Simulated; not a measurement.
# Eu2CdHg3, PBE: a self-consistent calculation at fixed positions

Program: an electronic-structure code (development build), plane waves with its own PAW datasets. The cell is a crystal's, with a point defect. It was generated, and needn't be a real material.

## Input

Lengths are in Å, energies in eV and positions fractional. Keys for the starting density, mixing and convergence are left out.

```yaml
crystal:
  lattice:
    - [4.863284, -0.016293, 0.002552]
    - [-2.445752, 4.255047, -0.01212]
    - [0.003804, -0.018669, 7.299705]
  atoms:
    - { symbol: Eu, position: [0.048013, 0.039972, 0.024001], spin: 7.0 }
    - { symbol: Eu, position: [0.056718, 0.042368, 0.495349], spin: 7.0 }
    - { symbol: Cd, position: [0.350212, 0.614073, 0.218658], spin: 0.0 }
    - { symbol: Hg, position: [0.371379, 0.751989, 0.746942], spin: 0.0 }
    - { symbol: Hg, position: [0.642173, 0.349434, 0.240805], spin: 0.0 }
    - { symbol: Hg, position: [0.559272, 0.30417, 0.772765], spin: 0.0 }
kpoints:
  mp_grid: { grid: [4, 4, 3], shift: [0.0, 0.5, 0.0] }
magnetization:
  spin_polarized: true
scf:
  occupations: { method: fermi_dirac }
  lower_state_search: "off"
hamiltonian:
  pseudopotentials: { kind: paw }
  xc: pbe
basis:
  ecutwfc: 420
```

## Result

- Free energy: -67227.5029 eV per cell, -11204.5838 eV per atom (its zero depends on the PAW datasets)
- Energy extrapolated to zero smearing: -67227.3937 eV per cell
- Valence electrons: 114
- k-points at the start of the run: 24
- Spin: collinear
- Total spin moment of the cell: about 14.1 μB

Electrons near each atom are the smooth valence density's integral over a sphere (radii in Å: Eu 1.40, Cd 1.40, Hg 1.40). The spheres may overlap, only waves up to 11 Å⁻¹ are summed, and the values aren't ionic charges. The spin moments are the program's own, from other spheres that don't overlap.

| Atom | Electrons | Spin moment, μB |
|---|---|---|
| Eu 1 | 14.91 | 6.67 |
| Eu 2 | 14.82 | 6.73 |
| Cd 3 | 19.05 | 0.00 |
| Hg 4 | 18.82 | 0.00 |
| Hg 5 | 18.84 | 0.00 |
| Hg 6 | 18.87 | 0.00 |

Long-wave Fourier components of the smooth valence density, as its integral over the cell times exp(-iG·r), in electrons:

| h k l | d, Å | Re | Im |
|---|---|---|---|
| 0 0 1 | 7.300 | 6.80 | -2.74 |
| 0 1 0 | 4.247 | -2.42 | -7.53 |
| 1 -1 0 | 4.232 | 7.19 | -5.67 |
| 1 0 0 | 4.208 | -21.1 | -14.5 |
| 0 1 -1 | 3.679 | -0.03 | -13.8 |
| 1 -1 1 | 3.667 | 4.82 | -7.57 |
| 0 1 1 | 3.663 | -6.92 | 12.3 |
| 1 -1 -1 | 3.656 | -5.65 | 8.26 |
| 0 0 2 | 3.650 | -34.5 | -6.67 |
| 1 0 -1 | 3.648 | -7.71 | 7.21 |
| 1 0 1 | 3.643 | -0.04 | -7.57 |
| 0 1 -2 | 2.775 | 31.1 | -5.20 |
| 1 -1 2 | 2.769 | 37.5 | 0.27 |
| 0 1 2 | 2.761 | 41.2 | -2.65 |

This state isn't known to be the ground state.
